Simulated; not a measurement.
# In2Li2, ωPBEh with spin-orbit coupling: a self-consistent calculation at fixed positions

Program: an electronic-structure code (development build), plane waves with its own PAW datasets. The cell is strained, with displaced atoms. It was generated, and needn't be a real material.

## Input

Lengths are in Å, energies in eV and positions fractional. Keys for the starting density, mixing and convergence are left out.

```yaml
crystal:
  lattice:
    - [-0.02182, 3.447842, 3.48891]
    - [3.27557, 0.003943, 3.463146]
    - [3.299287, 3.445795, -0.019774]
  atoms:
    - { symbol: In, position: [0.024167, 0.999823, 0.98624] }
    - { symbol: In, position: [0.220878, 0.241939, 0.255765] }
    - { symbol: Li, position: [0.512016, 0.474496, 0.496722] }
    - { symbol: Li, position: [0.71962, 0.737331, 0.786132] }
kpoints:
  mp_grid: { grid: [3, 3, 3], shift: [0, 0, 0] }
magnetization:
  noncollinear: true
  spin_orbit: true
scf:
  occupations: { method: gaussian, width: 0.1249 }
hamiltonian:
  pseudopotentials: { kind: paw_fr }
  xc: wpbeh
basis:
  ecutwfc: 420
```

## Result

The hybrid ran on the mesh above. Its free energy and density were then corrected to a 5×5×5 mesh, by adding the change that a PBE run showed between the two meshes.

- Free energy: -11604.4765 eV per cell, -2901.1191 eV per atom (its zero depends on the PAW datasets)
- Valence electrons: 32
- k-points at the start of the run: 14
- Spin: spinor wavefunctions, with every site's spin moment under 0.01 μB

Electrons near each atom are the smooth valence density's integral over a sphere (radii in Å: In 1.40, Li 1.40). The spheres may overlap, only waves up to 11 Å⁻¹ are summed, and the values aren't ionic charges.

| Atom | Electrons |
|---|---|
| In 1 | 11.54 |
| In 2 | 11.53 |
| Li 3 | 2.59 |
| Li 4 | 2.60 |

Long-wave Fourier components of the smooth valence density, as its integral over the cell times exp(-iG·r), in electrons:

| h k l | d, Å | Re | Im |
|---|---|---|---|
| 1 0 0 | 3.953 | 8.35 | -8.29 |
| 0 0 1 | 3.950 | 7.30 | -6.47 |
| 1 1 1 | 3.919 | 5.42 | 6.15 |
| 0 1 0 | 3.913 | 7.47 | -7.47 |
| 1 1 0 | 3.486 | 0.20 | -3.63 |
| 1 0 1 | 3.445 | 0.07 | -1.82 |
| 0 1 1 | 3.298 | -0.04 | 1.24 |
| 2 1 1 | 2.452 | 14.9 | 1.39 |
| 0 1 -1 | 2.448 | 15.4 | 0.74 |
| 1 0 -1 | 2.412 | 14.8 | 0.40 |
| 1 1 2 | 2.383 | 14.9 | 0.98 |
| 1 -1 0 | 2.382 | 14.8 | -0.32 |
| 1 2 1 | 2.380 | 14.8 | 1.70 |
| 2 1 0 | 2.098 | 1.89 | 1.69 |

This state isn't known to be the ground state.
